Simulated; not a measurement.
# TbO2, r2SCAN +U with spin-orbit coupling: a self-consistent calculation at fixed positions

Program: an electronic-structure code (development build), plane waves with its own PAW datasets. The cell is a known structure type with other elements put in, at an estimated volume. It was generated, and needn't be a real material.

## Input

Lengths are in Å, energies in eV and positions fractional. Keys for the starting density, mixing and convergence are left out.

```yaml
crystal:
  lattice:
    - [0.0, 2.58318459, 2.58318459]
    - [2.58318459, 0.0, 2.58318459]
    - [2.58318459, 2.58318459, 0.0]
  atoms:
    - { symbol: Tb, position: [0.0, 0.0, 0.0] }
    - { symbol: O, position: [0.25, 0.25, 0.25] }
    - { symbol: O, position: [0.75, 0.75, 0.75] }
kpoints:
  mp_grid: { grid: [6, 6, 6], shift: [0.0, 0.0, 0.0] }
magnetization:
  noncollinear: true
  spin_orbit: true
scf:
  occupations: { method: fermi_dirac }
hamiltonian:
  pseudopotentials: { kind: paw_fr }
  xc: r2scan
  hubbard:
    projectors: all-electron-ortho-atomic
    sites: [{ species: Tb, l: f, u_eff: 4.87 }]
basis:
  ecutwfc: 500
```

## Result

- Free energy: -11071.3088 eV per cell, -3690.4363 eV per atom (its zero depends on the PAW datasets)
- Energy extrapolated to zero smearing: -11071.2456 eV per cell
- Valence electrons: 31
- k-points at the start of the run: 112 (the crystal's symmetry wasn't imposed)
- Spin: spinor wavefunctions, with every site's spin moment under 0.01 μB

Electrons near each atom are the smooth valence density's integral over a sphere (radii in Å: Tb 1.40, O 0.95). The spheres may overlap, only waves up to 11 Å⁻¹ are summed, and the values aren't ionic charges.

| Atom | Electrons |
|---|---|
| Tb 1 | 17.13 |
| O 2 | 5.73 |
| O 3 | 5.73 |

Eigenvalues of the Hubbard occupation matrices (spin and orbital together):

- Tb 1 4f: 0.01 0.01 0.01 0.01 0.04 0.04 0.97 0.97 0.99 0.99 0.99 0.99 0.99 0.99

Long-wave Fourier components of the smooth valence density, as its integral over the cell times exp(-iG·r), in electrons:

| h k l | d, Å | Re | Im |
|---|---|---|---|
| 0 0 1 | 2.983 | 11.5 | 0.00 |
| 0 1 0 | 2.983 | 11.5 | 0.00 |
| 1 0 0 | 2.983 | 11.5 | 0.00 |
| 1 1 1 | 2.983 | 11.5 | 0.00 |
| 0 1 1 | 2.583 | 2.04 | 0.00 |
| 1 0 1 | 2.583 | 2.04 | 0.00 |
| 1 1 0 | 2.583 | 2.04 | 0.00 |
| 1 2 1 | 1.827 | 11.9 | 0.00 |
| 2 1 1 | 1.827 | 11.9 | 0.00 |
| 0 1 -1 | 1.827 | 11.9 | 0.00 |
| 1 0 -1 | 1.827 | 11.9 | 0.00 |
| 1 1 2 | 1.827 | 11.9 | 0.00 |
| 1 -1 0 | 1.827 | 11.9 | 0.00 |
| 0 1 2 | 1.558 | 4.95 | 0.00 |

A later search on this cell and these settings reached a state 2203 meV per atom lower, so the state above isn't the ground state. An open f shell has many self-consistent states, and a run often ends in a higher one.
